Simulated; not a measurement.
# Ta2O5, r2SCAN with spin-orbit coupling: a self-consistent calculation at fixed positions

Program: an electronic-structure code (development build), plane waves with its own PAW datasets. The cell is strained, with displaced atoms. It was generated, and needn't be a real material.

## Input

Lengths are in Å, energies in eV and positions fractional. Keys for the starting density, mixing and convergence are left out.

```yaml
crystal:
  lattice:
    - [2.70902667, 2.49314312, -0.03349107]
    - [2.57475922, -2.34384342, -0.04167612]
    - [1.92871, 0.04255217, -5.86754543]
  atoms:
    - { symbol: Ta, position: [0.24171887, 0.18667966, 0.72684609] }
    - { symbol: Ta, position: [0.81792535, 0.77838185, 0.2678624] }
    - { symbol: O, position: [0.36406969, 0.02685157, 0.05090221] }
    - { symbol: O, position: [0.99070865, 0.65130768, 0.93123282] }
    - { symbol: O, position: [0.74506244, 0.40583962, 0.69593934] }
    - { symbol: O, position: [0.59226035, 0.22278377, 0.32579248] }
    - { symbol: O, position: [0.17474168, 0.83013862, 0.50085833] }
kpoints:
  mp_grid: { grid: [5, 5, 3], shift: [0.0, 0.0, 0.5] }
magnetization:
  noncollinear: true
  spin_orbit: true
scf:
  occupations: { method: fermi_dirac }
hamiltonian:
  pseudopotentials: { kind: paw_fr }
  xc: r2scan
basis:
  ecutwfc: 500
```

## Result

- Free energy: -22685.6886 eV per cell, -3240.8127 eV per atom (its zero depends on the PAW datasets)
- Energy extrapolated to zero smearing: -22685.6872 eV per cell
- Valence electrons: 56
- k-points at the start of the run: 38
- Spin: spinor wavefunctions, with every site's spin moment under 0.01 μB

Electrons near each atom are the smooth valence density's integral over a sphere (radii in Å: Ta 1.40, O 0.95). The spheres may overlap, only waves up to 11 Å⁻¹ are summed, and the values aren't ionic charges.

| Atom | Electrons |
|---|---|
| Ta 1 | 11.30 |
| Ta 2 | 11.46 |
| O 3 | 5.68 |
| O 4 | 5.72 |
| O 5 | 5.81 |
| O 6 | 5.93 |
| O 7 | 5.76 |

Long-wave Fourier components of the smooth valence density, as its integral over the cell times exp(-iG·r), in electrons:

| h k l | d, Å | Re | Im |
|---|---|---|---|
| 0 0 1 | 5.840 | -2.14 | 0.92 |
| 1 0 0 | 3.570 | 3.18 | -0.85 |
| 1 0 1 | 3.414 | 10.9 | 2.43 |
| 0 1 0 | 3.381 | 5.16 | 0.37 |
| 0 1 1 | 3.259 | 9.58 | -3.82 |
| 0 0 2 | 2.920 | -7.04 | 1.08 |
| 1 0 -1 | 2.775 | -7.42 | -5.04 |
| 0 1 -1 | 2.677 | -7.41 | 6.69 |
| 1 1 1 | 2.624 | -0.14 | 0.30 |
| 1 0 2 | 2.567 | -2.01 | -7.74 |
| 0 1 2 | 2.504 | -0.74 | 6.95 |
| 1 1 0 | 2.495 | -6.26 | 1.59 |
| 1 -1 0 | 2.416 | -1.45 | -18.6 |
| 1 1 2 | 2.303 | -4.32 | -0.32 |

This state isn't known to be the ground state.
